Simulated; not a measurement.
# Sb7Pd7, PBEsol: a self-consistent calculation at fixed positions

Program: an electronic-structure code (development build), plane waves with its own PAW datasets. The cell is a slab in vacuum. It was generated, and needn't be a real material.

## Input

Lengths are in Å, energies in eV and positions fractional. Keys for the starting density, mixing and convergence are left out.

```yaml
crystal:
  lattice:
    - [4.115416, 0.0, 0.0]
    - [-1.806669, -3.40165, 0.0]
    - [0.0, 0.0, 37.53529948]
  atoms:
    - { symbol: Sb, position: [0.958144, 0.083088, 0.2264535] }
    - { symbol: Sb, position: [0.656351, 0.470978, 0.30897817] }
    - { symbol: Sb, position: [0.320587, 0.828105, 0.39081922] }
    - { symbol: Sb, position: [0.062329, 0.126317, 0.47815636] }
    - { symbol: Sb, position: [0.793675, 0.507518, 0.56386254] }
    - { symbol: Sb, position: [0.471223, 0.898988, 0.64551281] }
    - { symbol: Sb, position: [0.249105, 0.288886, 0.73217662] }
    - { symbol: Pd, position: [0.307526, 0.769185, 0.26054108] }
    - { symbol: Pd, position: [0.015584, 0.086617, 0.3446219] }
    - { symbol: Pd, position: [0.74452, 0.503934, 0.42945929] }
    - { symbol: Pd, position: [0.408652, 0.807349, 0.5137047] }
    - { symbol: Pd, position: [0.171535, 0.189229, 0.59801839] }
    - { symbol: Pd, position: [0.878828, 0.547876, 0.68431467] }
    - { symbol: Pd, position: [0.585256, 0.888234, 0.7735465] }
kpoints:
  mp_grid: { grid: [5, 5, 1], shift: [0.5, 0.5, 0.0] }
magnetization:
  spin_polarized: false
scf:
  occupations: { method: fermi_dirac }
  lower_state_search: "off"
hamiltonian:
  pseudopotentials: { kind: paw }
  xc: pbesol
efield:
  axis: 3
  dipole_correction: true
basis:
  ecutwfc: 420
```

## Result

- Free energy: -93203.3410 eV per cell, -6657.3815 eV per atom (its zero depends on the PAW datasets)
- Energy extrapolated to zero smearing: -93203.1958 eV per cell
- Valence electrons: 231
- k-points at the start of the run: 13
- Spin: not polarised

Electrons near each atom are the smooth valence density's integral over a sphere (radii in Å: Sb 1.40, Pd 1.40). The spheres may overlap, only waves up to 11 Å⁻¹ are summed, and the values aren't ionic charges.

| Atom | Electrons |
|---|---|
| Sb 1 | 13.02 |
| Sb 2 | 13.09 |
| Sb 3 | 13.08 |
| Sb 4 | 13.06 |
| Sb 5 | 13.07 |
| Sb 6 | 13.05 |
| Sb 7 | 12.99 |
| Pd 8 | 17.33 |
| Pd 9 | 17.40 |
| Pd 10 | 17.27 |
| Pd 11 | 17.29 |
| Pd 12 | 17.37 |
| Pd 13 | 17.27 |
| Pd 14 | 17.09 |

Long-wave Fourier components of the smooth valence density, as its integral over the cell times exp(-iG·r), in electrons:

| h k l | d, Å | Re | Im |
|---|---|---|---|
| 0 0 1 | 37.535 | -119 | -2.06 |
| 0 0 2 | 18.768 | -34.4 | 0.90 |
| 0 0 3 | 12.512 | 26.4 | 2.58 |
| 0 0 4 | 9.384 | 28.2 | -2.97 |
| 0 0 5 | 7.507 | -1.12 | -0.82 |
| 0 0 6 | 6.256 | -21.2 | 1.69 |
| 0 0 7 | 5.362 | -11.2 | 1.41 |
| 0 0 8 | 4.692 | 13.6 | 1.13 |
| 0 0 9 | 4.171 | 16.6 | -7.54 |
| 0 0 10 | 3.753 | -1.42 | 2.68 |
| 1 0 0 | 3.635 | 3.46 | -7.62 |
| 1 0 1 | 3.618 | -8.68 | -10.5 |
| 1 0 -1 | 3.618 | -1.55 | 20.7 |
| 1 0 2 | 3.568 | -4.45 | -3.40 |

This state isn't known to be the ground state.
